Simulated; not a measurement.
# Co2Fe4O8, a composed functional: a self-consistent calculation at fixed positions

Program: an electronic-structure code (development build), plane waves with its own PAW datasets. The cell is a known structure type with other elements put in, at an estimated volume. It was generated, and needn't be a real material.

## Input

Lengths are in Å, energies in eV and positions fractional. Keys for the starting density, mixing and convergence are left out.

```yaml
crystal:
  lattice:
    - [0.0, 5.55660956, 0.0]
    - [5.55660956, 0.0, 0.0]
    - [2.77830428, 2.77830428, -4.48451992]
  atoms:
    - { symbol: Co, position: [0.0, 0.0, 0.0], spin: 3.0 }
    - { symbol: Co, position: [0.75, 0.25, 0.5], spin: 3.0 }
    - { symbol: Fe, position: [0.875, 0.625, 0.75], spin: 4.0 }
    - { symbol: Fe, position: [0.375, 0.625, 0.25], spin: 4.0 }
    - { symbol: Fe, position: [0.375, 0.625, 0.75], spin: 4.0 }
    - { symbol: Fe, position: [0.375, 0.125, 0.25], spin: 4.0 }
    - { symbol: O, position: [0.613, 0.386, 0.228] }
    - { symbol: O, position: [0.136, 0.409, 0.728] }
    - { symbol: O, position: [0.159, 0.386, 0.228] }
    - { symbol: O, position: [0.136, 0.863, 0.728] }
    - { symbol: O, position: [0.137, 0.864, 0.272] }
    - { symbol: O, position: [0.614, 0.387, 0.772] }
    - { symbol: O, position: [0.591, 0.864, 0.272] }
    - { symbol: O, position: [0.614, 0.841, 0.772] }
kpoints:
  mp_grid: { grid: [4, 4, 4], shift: [0.0, 0.0, 0.0] }
magnetization:
  spin_polarized: true
scf:
  occupations: { method: methfessel_paxton, width: 0.1842 }
hamiltonian:
  pseudopotentials: { kind: paw }
  xc:
    exchange: { pbe: { weight: 1.0, kappa: 0.484, mu: 0.2393 } }
    correlation: { lyp: 1.0 }
basis:
  ecutwfc: 420
```

## Result

- Free energy: -32716.9669 eV per cell, -2336.9262 eV per atom (its zero depends on the PAW datasets)
- Energy extrapolated to zero smearing: -32716.9666 eV per cell
- Valence electrons: 146
- k-points at the start of the run: 36 (the crystal's symmetry wasn't imposed)
- Spin: collinear
- Total spin moment of the cell: about -4.7 μB

Electrons near each atom are the smooth valence density's integral over a sphere (radii in Å: Co 1.39, Fe 1.40, O 0.95). The spheres may overlap, only waves up to 11 Å⁻¹ are summed, and the values aren't ionic charges. The spin moments are the program's own, from other spheres that don't overlap.

| Atom | Electrons | Spin moment, μB |
|---|---|---|
| Co 1 | 16.88 | 2.06 |
| Co 2 | 16.88 | 2.06 |
| Fe 3 | 16.71 | -2.05 |
| Fe 4 | 16.71 | -2.05 |
| Fe 5 | 16.71 | -2.05 |
| Fe 6 | 16.71 | -2.05 |
| O 7 | 5.75 | -0.01 |
| O 8 | 5.75 | -0.01 |
| O 9 | 5.75 | -0.01 |
| O 10 | 5.75 | -0.01 |
| O 11 | 5.75 | -0.01 |
| O 12 | 5.75 | -0.01 |
| O 13 | 5.75 | -0.01 |
| O 14 | 5.75 | -0.01 |

Long-wave Fourier components of the smooth valence density, as its integral over the cell times exp(-iG·r), in electrons:

| h k l | d, Å | Re | Im |
|---|---|---|---|
| 0 1 0 | 4.724 | -7.75 | 7.75 |
| 1 0 0 | 4.724 | -7.75 | -7.75 |
| 0 1 1 | 4.724 | -7.75 | -7.75 |
| 1 0 1 | 4.724 | -7.75 | 7.75 |
| 1 1 0 | 2.955 | 25.4 | 0.00 |
| 1 -1 1 | 2.955 | 25.4 | 0.00 |
| 1 -1 -1 | 2.955 | 25.4 | 0.00 |
| 1 1 2 | 2.955 | 25.4 | 0.00 |
| 0 2 1 | 2.778 | 24.7 | 0.00 |
| 2 0 1 | 2.778 | 24.7 | 0.00 |
| 0 1 -1 | 2.633 | 25.7 | 25.7 |
| 1 0 -1 | 2.633 | 25.7 | -25.7 |
| 0 1 2 | 2.633 | 25.7 | -25.7 |
| 1 0 2 | 2.633 | 25.7 | 25.7 |

This state isn't known to be the ground state.
